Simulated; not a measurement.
# Co4CaBaO8, a composed functional: a self-consistent calculation at fixed positions

Program: an electronic-structure code (development build), plane waves with its own PAW datasets. The cell is a known structure type with other elements put in, at an estimated volume. It was generated, and needn't be a real material.

## Input

Lengths are in Å, energies in eV and positions fractional. Keys for the starting density, mixing and convergence are left out.

```yaml
crystal:
  lattice:
    - [0.0, 0.0, 4.86100848]
    - [3.88687637, -4.33657366, 2.43050424]
    - [3.88687637, 4.33657366, -2.43050424]
  atoms:
    - { symbol: Co, position: [0.6284, 0.1244, 0.4588] }
    - { symbol: Co, position: [0.294, 0.8756, 0.5412] }
    - { symbol: Co, position: [0.6284, 0.5412, 0.8756] }
    - { symbol: Co, position: [0.294, 0.4588, 0.1244] }
    - { symbol: Ca, position: [0.9339, 0.5, 0.5] }
    - { symbol: Ba, position: [0.0, 0.0, 0.0] }
    - { symbol: O, position: [0.2746, 0.1245, 0.4633] }
    - { symbol: O, position: [0.9358, 0.8755, 0.5367] }
    - { symbol: O, position: [0.2746, 0.5367, 0.8755] }
    - { symbol: O, position: [0.9358, 0.4633, 0.1245] }
    - { symbol: O, position: [0.4086, 0.6704, 0.3296] }
    - { symbol: O, position: [0.7494, 0.3296, 0.6704] }
    - { symbol: O, position: [0.581, 0.1872, 0.1872] }
    - { symbol: O, position: [0.581, 0.8128, 0.8128] }
kpoints:
  mp_grid: { grid: [4, 3, 3], shift: [0.0, 0.0, 0.0] }
magnetization:
  spin_polarized: false
scf:
  occupations: { method: fermi_dirac }
  lower_state_search: "off"
hamiltonian:
  pseudopotentials: { kind: paw }
  xc: { exchange: r2scan, correlation: pbesol }
basis:
  ecutwfc: 500
```

## Result

- Free energy: -32901.9247 eV per cell, -2350.1375 eV per atom (its zero depends on the PAW datasets)
- Energy extrapolated to zero smearing: -32901.7600 eV per cell
- Valence electrons: 136
- k-points at the start of the run: 14
- Spin: not polarised

Electrons near each atom are the smooth valence density's integral over a sphere (radii in Å: Co 1.39, Ca 1.40, Ba 1.40, O 0.95). The spheres may overlap, only waves up to 11 Å⁻¹ are summed, and the values aren't ionic charges.

| Atom | Electrons |
|---|---|
| Co 1 | 18.87 |
| Co 2 | 18.87 |
| Co 3 | 18.87 |
| Co 4 | 18.87 |
| Ca 5 | 8.67 |
| Ba 6 | 7.43 |
| O 7 | 5.88 |
| O 8 | 5.88 |
| O 9 | 5.88 |
| O 10 | 5.88 |
| O 11 | 5.88 |
| O 12 | 5.88 |
| O 13 | 5.79 |
| O 14 | 5.79 |

Long-wave Fourier components of the smooth valence density, as its integral over the cell times exp(-iG·r), in electrons:

| h k l | d, Å | Re | Im |
|---|---|---|---|
| 0 1 0 | 5.789 | -12.9 | 0.00 |
| 0 0 1 | 5.789 | -12.9 | 0.00 |
| 0 1 -1 | 4.337 | -22.4 | 0.00 |
| 1 0 0 | 4.240 | -20.9 | -2.69 |
| 1 1 -1 | 4.240 | -20.9 | -2.69 |
| 1 0 -1 | 4.122 | 14.3 | 1.12 |
| 1 1 0 | 4.122 | 14.3 | 1.12 |
| 0 1 1 | 3.887 | -50.5 | 0.00 |
| 1 0 1 | 2.987 | -13.3 | -1.46 |
| 1 2 -1 | 2.987 | -13.3 | -1.46 |
| 1 -1 0 | 2.987 | -13.3 | -1.46 |
| 1 1 -2 | 2.987 | -13.3 | -1.46 |
| 0 2 0 | 2.894 | 27.0 | 0.00 |
| 0 0 2 | 2.894 | 27.0 | 0.00 |

This state isn't known to be the ground state.
